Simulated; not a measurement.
# Sb4Ag2Ce2, PBE: a self-consistent calculation at fixed positions

Program: an electronic-structure code (development build), plane waves with its own PAW datasets. The cell matches entry 1509191 of the Crystallography Open Database, at 0.988 times its volume per atom.

## Input

Lengths are in Å, energies in eV and positions fractional. Keys for the starting density, mixing and convergence are left out.

```yaml
crystal:
  lattice:
    - [4.346107, 0.0, 0.0]
    - [0.0, 4.346107, 0.0]
    - [0.0, 0.0, 10.67779365]
  atoms:
    - { symbol: Sb, position: [0.75, 0.25, 0.0] }
    - { symbol: Sb, position: [0.25, 0.75, 0.0] }
    - { symbol: Ag, position: [0.75, 0.25, 0.5] }
    - { symbol: Ag, position: [0.25, 0.75, 0.5] }
    - { symbol: Sb, position: [0.25, 0.25, 0.67363] }
    - { symbol: Sb, position: [0.75, 0.75, 0.32637] }
    - { symbol: Ce, position: [0.25, 0.25, 0.23788], spin: 1.0 }
    - { symbol: Ce, position: [0.75, 0.75, 0.76212], spin: -1.0 }
kpoints:
  mp_grid: { grid: [4, 4, 2], shift: [0.5, 0.5, 0.0] }
magnetization:
  spin_polarized: true
scf:
  occupations: { method: fermi_dirac, width: 0.012 }
hamiltonian:
  pseudopotentials: { kind: paw }
  xc: pbe
basis:
  ecutwfc: 420
```

## Result

- Free energy: -54275.5081 eV per cell, -6784.4385 eV per atom (its zero depends on the PAW datasets)
- Energy extrapolated to zero smearing: -54275.5054 eV per cell
- Valence electrons: 122
- k-points at the start of the run: 16 (the crystal's symmetry wasn't imposed)
- Spin: collinear
- Total spin moment of the cell: about 0.0 μB

Electrons near each atom are the smooth valence density's integral over a sphere (radii in Å: Sb 1.40, Ag 1.40, Ce 1.40). The spheres may overlap, only waves up to 11 Å⁻¹ are summed, and the values aren't ionic charges. The spin moments are the program's own, from other spheres that don't overlap.

| Atom | Electrons | Spin moment, μB |
|---|---|---|
| Sb 1 | 13.13 | 0.00 |
| Sb 2 | 13.13 | 0.00 |
| Ag 3 | 18.10 | 0.00 |
| Ag 4 | 18.10 | 0.00 |
| Sb 5 | 13.24 | 0.01 |
| Sb 6 | 13.24 | -0.01 |
| Ce 7 | 9.32 | 0.77 |
| Ce 8 | 9.32 | -0.77 |

Long-wave Fourier components of the smooth valence density, as its integral over the cell times exp(-iG·r), in electrons:

| h k l | d, Å | Re | Im |
|---|---|---|---|
| 0 0 1 | 10.678 | -19.6 | 0.00 |
| 0 0 2 | 5.339 | 26.6 | 0.00 |
| 0 1 1 | 4.025 | 5.92 | 0.00 |
| 0 1 -1 | 4.025 | -5.92 | 0.00 |
| 1 0 1 | 4.025 | 5.92 | 0.00 |
| 1 0 -1 | 4.025 | -5.92 | 0.00 |
| 0 0 3 | 3.559 | 9.34 | 0.00 |
| 0 1 2 | 3.370 | -17.6 | 0.00 |
| 0 1 -2 | 3.370 | 17.6 | 0.00 |
| 1 0 2 | 3.370 | -17.6 | 0.00 |
| 1 0 -2 | 3.370 | 17.6 | 0.00 |
| 1 1 0 | 3.073 | 16.3 | 0.00 |
| 1 -1 0 | 3.073 | -16.3 | 0.00 |
| 1 1 1 | 2.953 | -0.03 | 0.00 |

This state isn't known to be the ground state. An open f shell has many self-consistent states, and a run often ends in a higher one.
